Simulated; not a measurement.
# TiGa3, a composed functional: a self-consistent calculation at fixed positions

Program: an electronic-structure code (development build), plane waves with its own PAW datasets. The cell matches entry 1523053 of the Crystallography Open Database, at 0.978 times its volume per atom.

## Input

Lengths are in Å, energies in eV and positions fractional. Keys for the starting density, mixing and convergence are left out.

```yaml
crystal:
  lattice:
    - [0.0, 3.901635, 0.0]
    - [3.901635, 0.0, 0.0]
    - [1.950818, 1.950818, -4.024213]
  atoms:
    - { symbol: Ti, position: [0.0, 0.0, 0.0], spin: 1.0 }
    - { symbol: Ga, position: [0.75, 0.25, 0.5], spin: 0.0 }
    - { symbol: Ga, position: [0.25, 0.75, 0.5], spin: 0.0 }
    - { symbol: Ga, position: [0.5, 0.5, 0.0], spin: 0.0 }
kpoints:
  mp_grid: { grid: [3, 3, 3], shift: [0, 0, 0] }
magnetization:
  spin_polarized: true
scf:
  occupations: { method: fermi_dirac }
hamiltonian:
  pseudopotentials: { kind: paw }
  xc:
    exchange: pbe
    correlation: pbe
    exx: { coeff: 0.301, omega: 0.326 }
basis:
  ecutwfc: 420
```

## Result

The hybrid ran on the mesh above. Its free energy and density were then corrected to a 5×5×5 mesh, by adding the change that a PBE run showed between the two meshes.

- Free energy: -13850.8934 eV per cell, -3462.7233 eV per atom (its zero depends on the PAW datasets)
- Valence electrons: 51
- k-points at the start of the run: 6
- Spin: collinear
- Total spin moment of the cell: about 0.5 μB

Electrons near each atom are the smooth valence density's integral over a sphere (radii in Å: Ti 1.40, Ga 1.40). The spheres may overlap, only waves up to 11 Å⁻¹ are summed, and the values aren't ionic charges. The spin moments are the program's own, from other spheres that don't overlap.

| Atom | Electrons | Spin moment, μB |
|---|---|---|
| Ti 1 | 10.87 | 0.36 |
| Ga 2 | 12.17 | 0.01 |
| Ga 3 | 12.17 | 0.01 |
| Ga 4 | 12.14 | -0.01 |

Long-wave Fourier components of the smooth valence density, as its integral over the cell times exp(-iG·r), in electrons:

| h k l | d, Å | Re | Im |
|---|---|---|---|
| 0 0 1 | 4.024 | -1.61 | 0.00 |
| 0 1 0 | 3.511 | -1.66 | 0.00 |
| 0 1 1 | 3.511 | -1.66 | 0.00 |
| 1 0 0 | 3.511 | -1.66 | 0.00 |
| 1 0 1 | 3.511 | -1.66 | 0.00 |
| 1 1 1 | 2.759 | -1.93 | 0.00 |
| 1 -1 0 | 2.759 | -1.93 | 0.00 |
| 1 1 2 | 2.276 | 28.4 | 0.00 |
| 1 -1 1 | 2.276 | 28.4 | 0.00 |
| 1 -1 -1 | 2.276 | 28.4 | 0.00 |
| 1 1 0 | 2.276 | 28.4 | 0.00 |
| 0 1 2 | 2.211 | -2.21 | 0.00 |
| 0 1 -1 | 2.211 | -2.21 | 0.00 |
| 1 0 2 | 2.211 | -2.21 | 0.00 |

This state isn't known to be the ground state.
